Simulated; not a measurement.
# Sr6NBr3, r2SCAN: a self-consistent calculation at fixed positions

Program: an electronic-structure code (development build), plane waves with its own PAW datasets. The cell is disordered. It was generated, and needn't be a real material.

## Input

Lengths are in Å, energies in eV and positions fractional. Keys for the starting density, mixing and convergence are left out.

```yaml
crystal:
  lattice:
    - [6.584632, -0.2535, 0.188146]
    - [-0.082975, 6.943998, 1.281236]
    - [0.387285, 0.194023, 6.954251]
  atoms:
    - { symbol: Sr, position: [0.106763, 0.247336, 0.770852] }
    - { symbol: Sr, position: [0.087054, 0.741515, 0.951946] }
    - { symbol: Sr, position: [0.419195, 0.512848, 0.286383] }
    - { symbol: Sr, position: [0.567693, 0.984011, 0.005303] }
    - { symbol: Sr, position: [0.77371, 0.121365, 0.417005] }
    - { symbol: Sr, position: [0.607922, 0.662569, 0.683386] }
    - { symbol: "N", position: [0.431436, 0.351849, 0.960981] }
    - { symbol: Br, position: [0.962582, 0.526868, 0.415317] }
    - { symbol: Br, position: [0.222665, 0.118093, 0.260246] }
    - { symbol: Br, position: [0.771015, 0.395844, 0.023494] }
kpoints:
  mp_grid: { grid: [3, 3, 3], shift: [0.5, 0.0, 0.0] }
magnetization:
  spin_polarized: false
scf:
  occupations: { method: fermi_dirac }
  lower_state_search: "off"
hamiltonian:
  pseudopotentials: { kind: paw }
  xc: r2scan
basis:
  ecutwfc: 500
```

## Result

- Free energy: -30098.1638 eV per cell, -3009.8164 eV per atom (its zero depends on the PAW datasets)
- Energy extrapolated to zero smearing: -30098.0184 eV per cell
- Valence electrons: 86
- k-points at the start of the run: 14
- Spin: not polarised

Electrons near each atom are the smooth valence density's integral over a sphere (radii in Å: Sr 1.40, N 1.02, Br 1.40). The spheres may overlap, only waves up to 11 Å⁻¹ are summed, and the values aren't ionic charges.

| Atom | Electrons |
|---|---|
| Sr 1 | 8.05 |
| Sr 2 | 8.05 |
| Sr 3 | 8.09 |
| Sr 4 | 8.08 |
| Sr 5 | 8.04 |
| Sr 6 | 8.08 |
| N 7 | 4.56 |
| Br 8 | 6.18 |
| Br 9 | 6.13 |
| Br 10 | 6.27 |

Long-wave Fourier components of the smooth valence density, as its integral over the cell times exp(-iG·r), in electrons:

| h k l | d, Å | Re | Im |
|---|---|---|---|
| 0 1 0 | 6.894 | -7.49 | -7.60 |
| 0 0 1 | 6.785 | 9.90 | -2.75 |
| 1 0 0 | 6.556 | -3.38 | 2.57 |
| 0 1 1 | 5.449 | -2.38 | 0.71 |
| 1 0 1 | 4.954 | -6.51 | -2.43 |
| 1 -1 0 | 4.908 | 2.83 | 4.51 |
| 1 1 0 | 4.608 | -0.89 | -1.21 |
| 1 0 -1 | 4.507 | -3.22 | -8.68 |
| 0 1 -1 | 4.392 | 6.82 | 1.25 |
| 1 1 1 | 4.245 | 6.01 | -0.74 |
| 1 -1 -1 | 4.138 | -2.28 | -15.5 |
| 1 -1 1 | 3.833 | -6.87 | -4.84 |
| 1 1 -1 | 3.489 | -8.57 | 11.6 |
| 0 2 0 | 3.447 | 1.33 | -7.81 |

This state isn't known to be the ground state.
